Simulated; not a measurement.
# Sr4Si4N8, r2SCAN: a self-consistent calculation at fixed positions

Program: an electronic-structure code (development build), plane waves with its own PAW datasets. The cell matches entry 4311196 of the Crystallography Open Database, at 1.038 times its volume per atom.

## Input

Lengths are in Å, energies in eV and positions fractional. Keys for the starting density, mixing and convergence are left out.

```yaml
crystal:
  lattice:
    - [6.048976, 0.0, 0.0]
    - [0.0, 7.372765, 0.0]
    - [-2.218663, 0.0, 5.103554]
  atoms:
    - { symbol: Sr, position: [0.33926, 0.57235, 0.17561] }
    - { symbol: Sr, position: [0.66074, 0.07235, 0.32439] }
    - { symbol: Sr, position: [0.66074, 0.42765, 0.82439] }
    - { symbol: Sr, position: [0.33926, 0.92765, 0.67561] }
    - { symbol: Si, position: [0.1078, 0.1419, 0.0671] }
    - { symbol: Si, position: [0.8922, 0.6419, 0.4329] }
    - { symbol: Si, position: [0.8922, 0.8581, 0.9329] }
    - { symbol: Si, position: [0.1078, 0.3581, 0.5671] }
    - { symbol: "N", position: [0.2096, 0.5905, 0.5847] }
    - { symbol: "N", position: [0.7904, 0.0905, 0.9153] }
    - { symbol: "N", position: [0.7904, 0.4095, 0.4153] }
    - { symbol: "N", position: [0.2096, 0.9095, 0.0847] }
    - { symbol: "N", position: [0.2192, 0.2252, 0.3845] }
    - { symbol: "N", position: [0.7808, 0.7252, 0.1155] }
    - { symbol: "N", position: [0.7808, 0.7748, 0.6155] }
    - { symbol: "N", position: [0.2192, 0.2748, 0.8845] }
kpoints:
  mp_grid: { grid: [3, 3, 4], shift: [0.5, 0.0, 0.5] }
magnetization:
  spin_polarized: false
scf:
  occupations: { method: fermi_dirac }
  lower_state_search: "off"
hamiltonian:
  pseudopotentials: { kind: paw }
  xc: r2scan
basis:
  ecutwfc: 500
```

## Result

- Free energy: -19877.3355 eV per cell, -1242.3335 eV per atom (its zero depends on the PAW datasets)
- Energy extrapolated to zero smearing: -19877.3355 eV per cell
- Valence electrons: 96
- k-points at the start of the run: 12
- Spin: not polarised

Electrons near each atom are the smooth valence density's integral over a sphere (radii in Å: Sr 1.40, Si 1.40, N 1.02). The spheres may overlap, only waves up to 11 Å⁻¹ are summed, and the values aren't ionic charges.

| Atom | Electrons |
|---|---|
| Sr 1 | 8.06 |
| Sr 2 | 8.06 |
| Sr 3 | 8.06 |
| Sr 4 | 8.06 |
| Si 5 | 5.55 |
| Si 6 | 5.55 |
| Si 7 | 5.55 |
| Si 8 | 5.55 |
| N 9 | 5.09 |
| N 10 | 5.09 |
| N 11 | 5.09 |
| N 12 | 5.09 |
| N 13 | 5.16 |
| N 14 | 5.16 |
| N 15 | 5.16 |
| N 16 | 5.16 |

Long-wave Fourier components of the smooth valence density, as its integral over the cell times exp(-iG·r), in electrons:

| h k l | d, Å | Re | Im |
|---|---|---|---|
| 1 0 0 | 5.547 | 0.21 | 0.00 |
| 1 1 0 | 4.433 | -1.99 | 0.00 |
| 1 -1 0 | 4.433 | 1.99 | 0.00 |
| 0 1 1 | 4.196 | 4.73 | 0.00 |
| 0 1 -1 | 4.196 | 4.73 | 0.00 |
| 1 1 -1 | 4.045 | 4.52 | 0.00 |
| 1 -1 -1 | 4.045 | 4.52 | 0.00 |
| 0 2 0 | 3.686 | 3.95 | 0.00 |
| 1 2 0 | 3.070 | -8.01 | 0.00 |
| 1 -2 0 | 3.070 | -8.01 | 0.00 |
| 0 2 1 | 2.988 | -10.7 | 0.00 |
| 0 2 -1 | 2.988 | 10.7 | 0.00 |
| 1 2 -1 | 2.932 | -0.07 | 0.00 |
| 1 -2 -1 | 2.932 | 0.07 | 0.00 |

This state isn't known to be the ground state.
